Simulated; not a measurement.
# W2Al2B2, PBE: a self-consistent calculation at fixed positions

Program: an electronic-structure code (development build), plane waves with its own PAW datasets. The cell is strained, with displaced atoms. It was generated, and needn't be a real material.

## Input

Lengths are in Å, energies in eV and positions fractional. Keys for the starting density, mixing and convergence are left out.

```yaml
crystal:
  lattice:
    - [3.146046, 0.028469, -0.038479]
    - [1.511196, -7.042578, -0.170819]
    - [0.037282, -0.067626, -3.159278]
  atoms:
    - { symbol: W, position: [0.887267, 0.193379, 0.755597] }
    - { symbol: W, position: [0.106941, 0.829496, 0.258686] }
    - { symbol: Al, position: [0.322508, 0.395986, 0.223933] }
    - { symbol: Al, position: [0.701963, 0.606224, 0.764057] }
    - { symbol: B, position: [0.461491, 0.090723, 0.303559] }
    - { symbol: B, position: [0.534263, 0.920044, 0.706119] }
kpoints:
  mp_grid: { grid: [6, 3, 6], shift: [0.0, 0.5, 0.5] }
magnetization:
  spin_polarized: false
scf:
  occupations: { method: fermi_dirac }
  lower_state_search: "off"
hamiltonian:
  pseudopotentials: { kind: paw }
  xc: pbe
basis:
  ecutwfc: 420
```

## Result

- Free energy: -22157.4715 eV per cell, -3692.9119 eV per atom (its zero depends on the PAW datasets)
- Energy extrapolated to zero smearing: -22157.4520 eV per cell
- Valence electrons: 40
- k-points at the start of the run: 54
- Spin: not polarised

Electrons near each atom are the smooth valence density's integral over a sphere (radii in Å: W 1.40, Al 1.40, B 1.15). The spheres may overlap, only waves up to 11 Å⁻¹ are summed, and the values aren't ionic charges.

| Atom | Electrons |
|---|---|
| W 1 | 12.79 |
| W 2 | 12.77 |
| Al 3 | 2.73 |
| Al 4 | 2.59 |
| B 5 | 3.33 |
| B 6 | 3.33 |

Long-wave Fourier components of the smooth valence density, as its integral over the cell times exp(-iG·r), in electrons:

| h k l | d, Å | Re | Im |
|---|---|---|---|
| 0 1 0 | 7.051 | 11.0 | -0.87 |
| 0 2 0 | 3.526 | -9.24 | 1.54 |
| 0 0 1 | 3.156 | -0.94 | 0.04 |
| 1 0 0 | 3.082 | 8.39 | 0.21 |
| 1 1 0 | 3.058 | 10.5 | -0.64 |
| 0 1 1 | 2.929 | 10.2 | -1.43 |
| 0 1 -1 | 2.836 | -11.6 | 0.31 |
| 1 -1 0 | 2.637 | -4.45 | -0.42 |
| 1 2 0 | 2.592 | -1.35 | 0.07 |
| 0 2 1 | 2.404 | 6.46 | -1.36 |
| 0 3 0 | 2.350 | -9.73 | 2.15 |
| 0 2 -1 | 2.303 | -6.34 | 0.71 |
| 1 1 1 | 2.234 | 5.03 | -0.44 |
| 1 0 1 | 2.221 | -5.94 | 0.18 |

This state isn't known to be the ground state.
